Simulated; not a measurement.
# Ge4Ru4Yb2, PBEsol +U: a self-consistent calculation at fixed positions

Program: an electronic-structure code (development build), plane waves with its own PAW datasets. The cell is a slab in vacuum. It was generated, and needn't be a real material.

## Input

Lengths are in Å, energies in eV and positions fractional. Keys for the starting density, mixing and convergence are left out.

```yaml
crystal:
  lattice:
    - [5.595171, 0.0, 0.0]
    - [1.713919, 3.92118, 0.0]
    - [0.0, 0.0, 18.154944]
  atoms:
    - { symbol: Ge, position: [0.298314, 0.339866, 0.047242] }
    - { symbol: Ge, position: [0.67371, 0.22116, 0.27661] }
    - { symbol: Ge, position: [0.920691, 0.554835, 0.120134] }
    - { symbol: Ge, position: [0.223698, 0.473073, 0.327143] }
    - { symbol: Ru, position: [0.51673, 0.750488, 0.030655], spin: 2.0 }
    - { symbol: Ru, position: [0.810539, 0.668623, 0.246976], spin: 2.0 }
    - { symbol: Ru, position: [0.71754, 0.14847, 0.132439], spin: 2.0 }
    - { symbol: Ru, position: [0.024011, 0.086475, 0.36068], spin: 2.0 }
    - { symbol: Yb, position: [0.327534, 0.849708, 0.186351], spin: 1.0 }
    - { symbol: Yb, position: [0.563617, 0.770261, 0.412926], spin: 1.0 }
kpoints:
  mp_grid: { grid: [4, 5, 1], shift: [0.0, 0.0, 0.0] }
magnetization:
  spin_polarized: true
scf:
  occupations: { method: fermi_dirac, width: 0.0887 }
hamiltonian:
  pseudopotentials: { kind: paw }
  xc: pbesol
  hubbard:
    projectors: all-electron-ortho-atomic
    sites:
      - { species: Ru, l: d, u_eff: 0.65 }
      - { species: Yb, l: f, u_eff: 4.27 }
basis:
  ecutwfc: 420
```

## Result

- Free energy: -67627.4728 eV per cell, -6762.7473 eV per atom (its zero depends on the PAW datasets)
- Energy extrapolated to zero smearing: -67627.3509 eV per cell
- Valence electrons: 168
- k-points at the start of the run: 11
- Spin: collinear
- Total spin moment of the cell: about 0.4 μB

Electrons near each atom are the smooth valence density's integral over a sphere (radii in Å: Ge 1.40, Ru 1.40, Yb 1.40). The spheres may overlap, only waves up to 11 Å⁻¹ are summed, and the values aren't ionic charges. The spin moments are the program's own, from other spheres that don't overlap.

| Atom | Electrons | Spin moment, μB |
|---|---|---|
| Ge 1 | 13.18 | -0.01 |
| Ge 2 | 13.66 | 0.00 |
| Ge 3 | 13.53 | 0.00 |
| Ge 4 | 13.22 | 0.00 |
| Ru 5 | 15.03 | 0.25 |
| Ru 6 | 15.50 | 0.01 |
| Ru 7 | 15.25 | 0.05 |
| Ru 8 | 15.20 | 0.02 |
| Yb 9 | 22.18 | 0.02 |
| Yb 10 | 22.08 | 0.00 |

Long-wave Fourier components of the smooth valence density, as its integral over the cell times exp(-iG·r), in electrons:

| h k l | d, Å | Re | Im |
|---|---|---|---|
| 0 0 1 | 18.155 | 19.9 | -116 |
| 0 0 2 | 9.078 | -19.0 | -7.85 |
| 0 0 3 | 6.052 | 12.0 | -29.6 |
| 1 0 0 | 5.127 | -22.8 | 7.63 |
| 1 0 1 | 4.934 | 2.17 | 0.56 |
| 1 0 -1 | 4.934 | -15.1 | -10.9 |
| 0 0 4 | 4.539 | -17.2 | -4.32 |
| 1 0 2 | 4.464 | -17.0 | -6.25 |
| 1 0 -2 | 4.464 | -19.4 | -9.32 |
| 1 1 0 | 3.977 | -10.1 | -21.4 |
| 0 1 0 | 3.921 | -0.19 | 22.1 |
| 1 0 3 | 3.912 | -2.35 | 1.09 |
| 1 0 -3 | 3.912 | 2.39 | -21.9 |
| 1 1 1 | 3.885 | -15.1 | 7.96 |

This state isn't known to be the ground state.
